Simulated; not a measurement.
# Br2O8Rb4Na2, r2SCAN: a self-consistent calculation at fixed positions

Program: an electronic-structure code (development build), plane waves with its own PAW datasets. The cell is a known structure type with other elements put in, at an estimated volume. It was generated, and needn't be a real material.

## Input

Lengths are in Å, energies in eV and positions fractional. Keys for the starting density, mixing and convergence are left out.

```yaml
crystal:
  lattice:
    - [8.695334, 0.0, 0.0]
    - [0.0, 6.467407, 0.0]
    - [-0.295387, 0.0, 6.358061]
  atoms:
    - { symbol: Br, position: [0.2422, 0.25, 0.2907] }
    - { symbol: Br, position: [0.7578, 0.75, 0.7093] }
    - { symbol: O, position: [0.4471, 0.25, 0.3004] }
    - { symbol: O, position: [0.5529, 0.75, 0.6996] }
    - { symbol: Rb, position: [0.5038, 0.25, 0.7994] }
    - { symbol: Rb, position: [0.4962, 0.75, 0.2006] }
    - { symbol: O, position: [0.1756, 0.25, 0.5503] }
    - { symbol: O, position: [0.8244, 0.75, 0.4497] }
    - { symbol: Na, position: [0.0236, 0.25, 0.8673] }
    - { symbol: Na, position: [0.9764, 0.75, 0.1327] }
    - { symbol: O, position: [0.83, 0.529, 0.8486] }
    - { symbol: O, position: [0.17, 0.029, 0.1514] }
    - { symbol: O, position: [0.17, 0.471, 0.1514] }
    - { symbol: O, position: [0.83, 0.971, 0.8486] }
    - { symbol: Rb, position: [0.8149, 0.25, 0.3435] }
    - { symbol: Rb, position: [0.1851, 0.75, 0.6565] }
kpoints:
  mp_grid: { grid: [2, 3, 3], shift: [0.5, 0.5, 0.0] }
magnetization:
  spin_polarized: false
scf:
  occupations: { method: fermi_dirac }
  lower_state_search: "off"
hamiltonian:
  pseudopotentials: { kind: paw }
  xc: r2scan
basis:
  ecutwfc: 500
```

## Result

- Free energy: -26213.7106 eV per cell, -1638.3569 eV per atom (its zero depends on the PAW datasets)
- Energy extrapolated to zero smearing: -26213.7105 eV per cell
- Valence electrons: 116
- k-points at the start of the run: 6
- Spin: not polarised

Electrons near each atom are the smooth valence density's integral over a sphere (radii in Å: Br 1.40, O 0.95, Rb 1.40, Na 1.40). The spheres may overlap, only waves up to 11 Å⁻¹ are summed, and the values aren't ionic charges.

| Atom | Electrons |
|---|---|
| Br 1 | 7.77 |
| Br 2 | 7.77 |
| O 3 | 5.66 |
| O 4 | 5.66 |
| Rb 5 | 7.44 |
| Rb 6 | 7.44 |
| O 7 | 5.67 |
| O 8 | 5.67 |
| Na 9 | 8.25 |
| Na 10 | 8.25 |
| O 11 | 5.67 |
| O 12 | 5.67 |
| O 13 | 5.67 |
| O 14 | 5.67 |
| Rb 15 | 7.43 |
| Rb 16 | 7.43 |

Long-wave Fourier components of the smooth valence density, as its integral over the cell times exp(-iG·r), in electrons:

| h k l | d, Å | Re | Im |
|---|---|---|---|
| 1 0 0 | 8.686 | 13.4 | 0.00 |
| 0 0 1 | 6.358 | 3.46 | 0.00 |
| 1 0 -1 | 5.248 | 22.4 | 0.00 |
| 1 1 0 | 5.187 | -16.7 | 0.00 |
| 1 -1 0 | 5.187 | 16.7 | 0.00 |
| 1 0 1 | 5.021 | -5.78 | 0.00 |
| 0 1 1 | 4.534 | -5.62 | 0.00 |
| 0 1 -1 | 4.534 | 5.62 | 0.00 |
| 2 0 0 | 4.343 | 0.62 | 0.00 |
| 1 1 -1 | 4.075 | -2.58 | 0.00 |
| 1 -1 -1 | 4.075 | 2.58 | 0.00 |
| 1 1 1 | 3.966 | 8.62 | 0.00 |
| 1 -1 1 | 3.966 | -8.62 | 0.00 |
| 2 0 -1 | 3.666 | 11.1 | 0.00 |

This state isn't known to be the ground state.
